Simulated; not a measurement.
# HgPd, PBE: a self-consistent calculation at fixed positions

Program: an electronic-structure code (development build), plane waves with its own PAW datasets. The cell is a known structure type with other elements put in, then strained and with its atoms displaced. It was generated, and needn't be a real material.

## Input

Lengths are in Å, energies in eV and positions fractional. Keys for the starting density, mixing and convergence are left out.

```yaml
crystal:
  lattice:
    - [3.051304, 0.006252, -0.017475]
    - [0.006252, 3.042461, 0.064792]
    - [-0.020958, 0.077705, 3.653365]
  atoms:
    - { symbol: Hg, position: [0.988017, 0.029524, 0.988177] }
    - { symbol: Pd, position: [0.506328, 0.527458, 0.473693] }
kpoints:
  mp_grid: { grid: [6, 6, 5], shift: [0.0, 0.5, 0.0] }
magnetization:
  spin_polarized: false
scf:
  occupations: { method: cold, width: 0.0321 }
  lower_state_search: "off"
hamiltonian:
  pseudopotentials: { kind: paw }
  xc: pbe
basis:
  ecutwfc: 420
```

## Result

- Free energy: -20786.5616 eV per cell, -10393.2808 eV per atom (its zero depends on the PAW datasets)
- Energy extrapolated to zero smearing: -20786.5617 eV per cell
- Valence electrons: 38
- k-points at the start of the run: 90
- Spin: not polarised

Electrons near each atom are the smooth valence density's integral over a sphere (radii in Å: Hg 1.40, Pd 1.40). The spheres may overlap, only waves up to 11 Å⁻¹ are summed, and the values aren't ionic charges.

| Atom | Electrons |
|---|---|
| Hg 1 | 18.73 |
| Pd 2 | 17.30 |

Long-wave Fourier components of the smooth valence density, as its integral over the cell times exp(-iG·r), in electrons:

| h k l | d, Å | Re | Im |
|---|---|---|---|
| 0 0 1 | 3.651 | 1.17 | -1.13 |
| 1 0 0 | 3.051 | 0.82 | 1.43 |
| 0 1 0 | 3.040 | 0.79 | -0.30 |
| 0 1 1 | 2.387 | 19.2 | -1.16 |
| 1 0 -1 | 2.355 | 18.7 | -1.87 |
| 1 0 1 | 2.328 | 18.5 | 2.57 |
| 0 1 -1 | 2.289 | 17.5 | -5.36 |
| 1 1 0 | 2.159 | 16.7 | -2.70 |
| 1 -1 0 | 2.149 | 16.5 | 3.31 |
| 1 -1 -1 | 1.884 | 0.14 | 1.53 |
| 1 1 1 | 1.876 | 0.26 | 0.07 |
| 1 1 -1 | 1.840 | 0.59 | 1.16 |
| 0 0 2 | 1.825 | 12.6 | 3.06 |
| 1 -1 1 | 1.822 | 0.14 | 0.30 |

This state isn't known to be the ground state.
